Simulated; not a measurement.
# Sn2LaRu2, PBE: a self-consistent calculation at fixed positions

Program: an electronic-structure code (development build), plane waves with its own PAW datasets. The cell is a known structure type with other elements put in, then strained and with its atoms displaced. It was generated, and needn't be a real material.

## Input

Lengths are in Å, energies in eV and positions fractional. Keys for the starting density, mixing and convergence are left out.

```yaml
crystal:
  lattice:
    - [-0.030302, 4.516126, 0.065045]
    - [4.570568, -0.030302, 0.021683]
    - [2.245368, 2.168622, -5.225527]
  atoms:
    - { symbol: Sn, position: [0.332754, 0.322641, 0.30196] }
    - { symbol: Sn, position: [0.622409, 0.596551, 0.793761] }
    - { symbol: La, position: [0.022638, 0.92469, 0.050789] }
    - { symbol: Ru, position: [0.70082, 0.220054, 0.492111] }
    - { symbol: Ru, position: [0.267536, 0.782524, 0.45504] }
kpoints:
  mp_grid: { grid: [4, 4, 4], shift: [0.0, 0.5, 0.5] }
magnetization:
  spin_polarized: false
scf:
  occupations: { method: fermi_dirac }
  lower_state_search: "off"
hamiltonian:
  pseudopotentials: { kind: paw }
  xc: pbe
basis:
  ecutwfc: 420
```

## Result

- Free energy: -30055.2388 eV per cell, -6011.0478 eV per atom (its zero depends on the PAW datasets)
- Energy extrapolated to zero smearing: -30055.1786 eV per cell
- Valence electrons: 71
- k-points at the start of the run: 32
- Spin: not polarised

Electrons near each atom are the smooth valence density's integral over a sphere (radii in Å: Sn 1.40, La 1.40, Ru 1.40). The spheres may overlap, only waves up to 11 Å⁻¹ are summed, and the values aren't ionic charges.

| Atom | Electrons |
|---|---|
| Sn 1 | 13.09 |
| Sn 2 | 12.40 |
| La 3 | 8.24 |
| Ru 4 | 15.28 |
| Ru 5 | 15.34 |

Long-wave Fourier components of the smooth valence density, as its integral over the cell times exp(-iG·r), in electrons:

| h k l | d, Å | Re | Im |
|---|---|---|---|
| 0 0 1 | 5.267 | -19.8 | -6.70 |
| 0 1 0 | 4.207 | -2.61 | -0.53 |
| 1 0 0 | 4.193 | -11.5 | -3.19 |
| 0 1 1 | 4.178 | -11.0 | 1.36 |
| 1 0 1 | 4.107 | -7.93 | 0.33 |
| 1 -1 0 | 3.234 | 0.29 | -6.85 |
| 1 1 1 | 3.190 | 2.28 | -3.39 |
| 1 0 -1 | 2.811 | 20.5 | 5.52 |
| 0 1 -1 | 2.798 | 7.00 | 9.71 |
| 1 -1 -1 | 2.773 | 19.9 | -2.22 |
| 0 1 2 | 2.771 | 12.6 | -4.30 |
| 1 1 0 | 2.762 | 16.8 | 1.45 |
| 1 -1 1 | 2.739 | 19.2 | 1.99 |
| 1 0 2 | 2.734 | 11.5 | -6.53 |

This state isn't known to be the ground state.
